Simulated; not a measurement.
# O4I2Na2Ba2, PBE: a self-consistent calculation at fixed positions

Program: an electronic-structure code (development build), plane waves with its own PAW datasets. The cell is a known structure type with other elements put in, then strained and with its atoms displaced. It was generated, and needn't be a real material.

## Input

Lengths are in Å, energies in eV and positions fractional. Keys for the starting density, mixing and convergence are left out.

```yaml
crystal:
  lattice:
    - [5.817066, -0.127304, 0.027628]
    - [3.056082, -7.172767, -0.079766]
    - [-0.026586, -0.077696, -6.018086]
  atoms:
    - { symbol: O, position: [0.26832, 0.005541, 0.018148] }
    - { symbol: O, position: [0.735425, 0.011001, 0.505389] }
    - { symbol: O, position: [0.780922, 0.01582, 0.006241] }
    - { symbol: O, position: [0.250361, 0.992027, 0.51885] }
    - { symbol: I, position: [0.758251, 0.488743, 0.761109] }
    - { symbol: I, position: [0.233263, 0.509476, 0.239257] }
    - { symbol: Na, position: [0.082912, 0.85359, 0.758892] }
    - { symbol: Na, position: [0.910429, 0.125365, 0.231863] }
    - { symbol: Ba, position: [0.384441, 0.214005, 0.754787] }
    - { symbol: Ba, position: [0.608022, 0.786967, 0.249921] }
kpoints:
  mp_grid: { grid: [4, 3, 3], shift: [0.0, 0.0, 0.5] }
magnetization:
  spin_polarized: false
scf:
  occupations: { method: fermi_dirac, width: 0.0459 }
  lower_state_search: "off"
hamiltonian:
  pseudopotentials: { kind: paw }
  xc: pbe
basis:
  ecutwfc: 420
```

## Result

- Free energy: -32168.4184 eV per cell, -3216.8418 eV per atom (its zero depends on the PAW datasets)
- Energy extrapolated to zero smearing: -32168.3502 eV per cell
- Valence electrons: 96
- k-points at the start of the run: 19
- Spin: not polarised

Electrons near each atom are the smooth valence density's integral over a sphere (radii in Å: O 0.95, I 1.40, Na 1.40, Ba 1.40). The spheres may overlap, only waves up to 11 Å⁻¹ are summed, and the values aren't ionic charges.

| Atom | Electrons |
|---|---|
| O 1 | 5.43 |
| O 2 | 5.39 |
| O 3 | 5.43 |
| O 4 | 5.38 |
| I 5 | 15.10 |
| I 6 | 15.10 |
| Na 7 | 8.37 |
| Na 8 | 8.67 |
| Ba 9 | 7.42 |
| Ba 10 | 7.41 |

Long-wave Fourier components of the smooth valence density, as its integral over the cell times exp(-iG·r), in electrons:

| h k l | d, Å | Re | Im |
|---|---|---|---|
| 0 1 0 | 7.102 | 7.19 | -0.38 |
| 0 0 1 | 6.016 | 3.64 | 0.03 |
| 1 1 0 | 5.463 | 4.56 | 0.91 |
| 1 0 0 | 5.301 | 5.39 | 0.02 |
| 0 1 1 | 4.652 | 1.20 | -1.86 |
| 0 1 -1 | 4.532 | -2.79 | -0.33 |
| 1 1 1 | 4.046 | 16.0 | 0.24 |
| 1 1 -1 | 4.043 | -12.6 | -0.50 |
| 1 0 -1 | 4.015 | 12.5 | 0.45 |
| 1 0 1 | 3.941 | -8.43 | -0.20 |
| 1 2 0 | 3.751 | 10.1 | 0.61 |
| 1 -1 0 | 3.596 | 2.49 | -0.13 |
| 0 2 0 | 3.551 | 32.3 | -1.46 |
| 1 2 1 | 3.204 | -40.0 | -3.18 |

This state isn't known to be the ground state.
